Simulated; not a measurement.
# Cl, a composed functional: a self-consistent calculation at fixed positions

Program: an electronic-structure code (development build), plane waves with its own PAW datasets. The system is an isolated atom, molecule or cluster in a periodic box.

## Input

Lengths are in Å, energies in eV and positions fractional. Keys for the starting density, mixing and convergence are left out.

```yaml
crystal:
  lattice:
    - [9.423887, 0.0, 0.0]
    - [0.0, 11.342658, 0.0]
    - [0.0, 0.0, 8.575404]
  atoms:
    - { symbol: Cl, position: [0.267958, 0.239819, 0.164913] }
kpoints:
  mp_grid: { grid: [1, 1, 1], shift: [0.0, 0.0, 0.0] }
magnetization:
  spin_polarized: false
scf:
  occupations: { method: fermi_dirac }
  lower_state_search: "off"
hamiltonian:
  pseudopotentials: { kind: paw }
  xc: { exchange: { pbe: 0.22, b88: 0.78 }, correlation: vwn5 }
basis:
  ecutwfc: 420
```

## Result

- Free energy: -1099.7019 eV per cell, -1099.7019 eV per atom (its zero depends on the PAW datasets)
- Energy extrapolated to zero smearing: -1099.5668 eV per cell
- Valence electrons: 7
- k-points at the start of the run: 1
- Spin: not polarised

Electrons near each atom are the smooth valence density's integral over a sphere (radii in Å: Cl 1.28). The spheres may overlap, only waves up to 11 Å⁻¹ are summed, and the values aren't ionic charges.

| Atom | Electrons |
|---|---|
| Cl 1 | 5.82 |

Long-wave Fourier components of the smooth valence density, as its integral over the cell times exp(-iG·r), in electrons:

| h k l | d, Å | Re | Im |
|---|---|---|---|
| 0 1 0 | 11.343 | 0.42 | -6.62 |
| 1 0 0 | 9.424 | -0.73 | -6.45 |
| 0 0 1 | 8.575 | 3.25 | -5.49 |
| 1 1 0 | 7.248 | -6.15 | 0.30 |
| 1 -1 0 | 7.248 | 6.06 | -1.08 |
| 0 1 1 | 6.840 | -5.01 | -3.42 |
| 0 1 -1 | 6.840 | 5.40 | -2.75 |
| 1 0 1 | 6.343 | -5.40 | -2.42 |
| 1 0 -1 | 6.343 | 4.72 | -3.57 |
| 0 2 0 | 5.671 | -5.64 | -0.72 |
| 1 1 1 | 5.536 | -2.63 | 4.97 |
| 1 1 -1 | 5.536 | -3.10 | -4.70 |
| 1 -1 1 | 5.536 | 1.97 | -5.27 |
| 1 -1 -1 | 5.536 | 3.67 | 4.26 |

This state isn't known to be the ground state.
